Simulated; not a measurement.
# Rh2, r2SCAN: a self-consistent calculation at fixed positions

Program: an electronic-structure code (development build), plane waves with its own PAW datasets. The cell is a known structure type with other elements put in, then strained and with its atoms displaced. It was generated, and needn't be a real material.

## Input

Lengths are in Å, energies in eV and positions fractional. Keys for the starting density, mixing and convergence are left out.

```yaml
crystal:
  lattice:
    - [1.332626, 2.311362, -0.000206]
    - [-1.331953, 2.310973, 0.002095]
    - [-0.003635, 0.001722, 4.209043]
  atoms:
    - { symbol: Rh, position: [0.354482, 0.277593, 0.235265] }
    - { symbol: Rh, position: [0.742737, 0.571704, 0.721145] }
kpoints:
  mp_grid: { grid: [8, 8, 4], shift: [0.0, 0.0, 0.5] }
magnetization:
  spin_polarized: false
scf:
  occupations: { method: fermi_dirac }
  lower_state_search: "off"
hamiltonian:
  pseudopotentials: { kind: paw }
  xc: r2scan
basis:
  ecutwfc: 500
```

## Result

- Free energy: -12830.2718 eV per cell, -6415.1359 eV per atom (its zero depends on the PAW datasets)
- Energy extrapolated to zero smearing: -12830.2104 eV per cell
- Valence electrons: 34
- k-points at the start of the run: 128
- Spin: not polarised

Electrons near each atom are the smooth valence density's integral over a sphere (radii in Å: Rh 1.40). The spheres may overlap, only waves up to 11 Å⁻¹ are summed, and the values aren't ionic charges.

| Atom | Electrons |
|---|---|
| Rh 1 | 16.65 |
| Rh 2 | 16.65 |

Long-wave Fourier components of the smooth valence density, as its integral over the cell times exp(-iG·r), in electrons:

| h k l | d, Å | Re | Im |
|---|---|---|---|
| 0 0 1 | 4.209 | -1.17 | -0.16 |
| 1 1 0 | 2.311 | -8.70 | -1.48 |
| 1 0 0 | 2.309 | -5.33 | 1.68 |
| 0 1 0 | 2.308 | -8.72 | -4.47 |
| 0 0 2 | 2.104 | -13.8 | -3.87 |
| 1 1 1 | 2.027 | 11.2 | 3.51 |
| 0 1 1 | 2.026 | -8.54 | -5.97 |
| 1 0 -1 | 2.025 | 11.7 | -5.53 |
| 1 1 -1 | 2.025 | -11.0 | -0.34 |
| 1 0 1 | 2.023 | -12.3 | 2.09 |
| 0 1 -1 | 2.022 | 10.5 | 3.67 |
| 1 1 2 | 1.557 | 3.46 | 1.64 |
| 0 1 2 | 1.557 | 4.07 | 3.77 |
| 1 0 -2 | 1.556 | 1.80 | -1.18 |

This state isn't known to be the ground state.
